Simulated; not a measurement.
# I2Ag2, PBEsol: a self-consistent calculation at fixed positions

Program: an electronic-structure code (development build), plane waves with its own PAW datasets. The cell matches entry 1509387 of the Crystallography Open Database, at 1.026 times its volume per atom.

## Input

Lengths are in Å, energies in eV and positions fractional. Keys for the starting density, mixing and convergence are left out.

```yaml
crystal:
  lattice:
    - [4.61895108, 0.0, 0.0]
    - [0.0, 4.61895108, 0.0]
    - [0.0, 0.0, 6.05102761]
  atoms:
    - { symbol: I, position: [0.5, 0.0, 0.3] }
    - { symbol: I, position: [0.0, 0.5, 0.7] }
    - { symbol: Ag, position: [0.0, 0.0, 0.0] }
    - { symbol: Ag, position: [0.5, 0.5, 0.0] }
kpoints:
  mp_grid: { grid: [4, 4, 3], shift: [0.5, 0.5, 0.5] }
magnetization:
  spin_polarized: false
scf:
  occupations: { method: fermi_dirac }
  lower_state_search: "off"
hamiltonian:
  pseudopotentials: { kind: paw }
  xc: pbesol
basis:
  ecutwfc: 420
```

## Result

- Free energy: -29909.7109 eV per cell, -7477.4277 eV per atom (its zero depends on the PAW datasets)
- Energy extrapolated to zero smearing: -29909.7109 eV per cell
- Valence electrons: 72
- k-points at the start of the run: 6
- Spin: not polarised

Electrons near each atom are the smooth valence density's integral over a sphere (radii in Å: I 1.40, Ag 1.40). The spheres may overlap, only waves up to 11 Å⁻¹ are summed, and the values aren't ionic charges.

| Atom | Electrons |
|---|---|
| I 1 | 15.05 |
| I 2 | 15.05 |
| Ag 3 | 17.91 |
| Ag 4 | 17.91 |

Long-wave Fourier components of the smooth valence density, as its integral over the cell times exp(-iG·r), in electrons:

| h k l | d, Å | Re | Im |
|---|---|---|---|
| 0 0 1 | 6.051 | 24.9 | 0.00 |
| 0 1 1 | 3.671 | 0.00 | -22.3 |
| 0 1 -1 | 3.671 | 0.00 | 22.3 |
| 1 0 1 | 3.671 | 0.00 | 22.3 |
| 1 0 -1 | 3.671 | 0.00 | -22.3 |
| 1 1 0 | 3.266 | 5.13 | 0.00 |
| 1 -1 0 | 3.266 | 5.13 | 0.00 |
| 0 0 2 | 3.026 | 8.92 | 0.00 |
| 1 1 1 | 2.874 | 30.4 | 0.00 |
| 1 1 -1 | 2.874 | 30.4 | 0.00 |
| 1 -1 1 | 2.874 | 30.4 | 0.00 |
| 1 -1 -1 | 2.874 | 30.4 | 0.00 |
| 0 1 2 | 2.531 | 0.00 | 10.0 |
| 0 1 -2 | 2.531 | 0.00 | -10.0 |

This state isn't known to be the ground state.
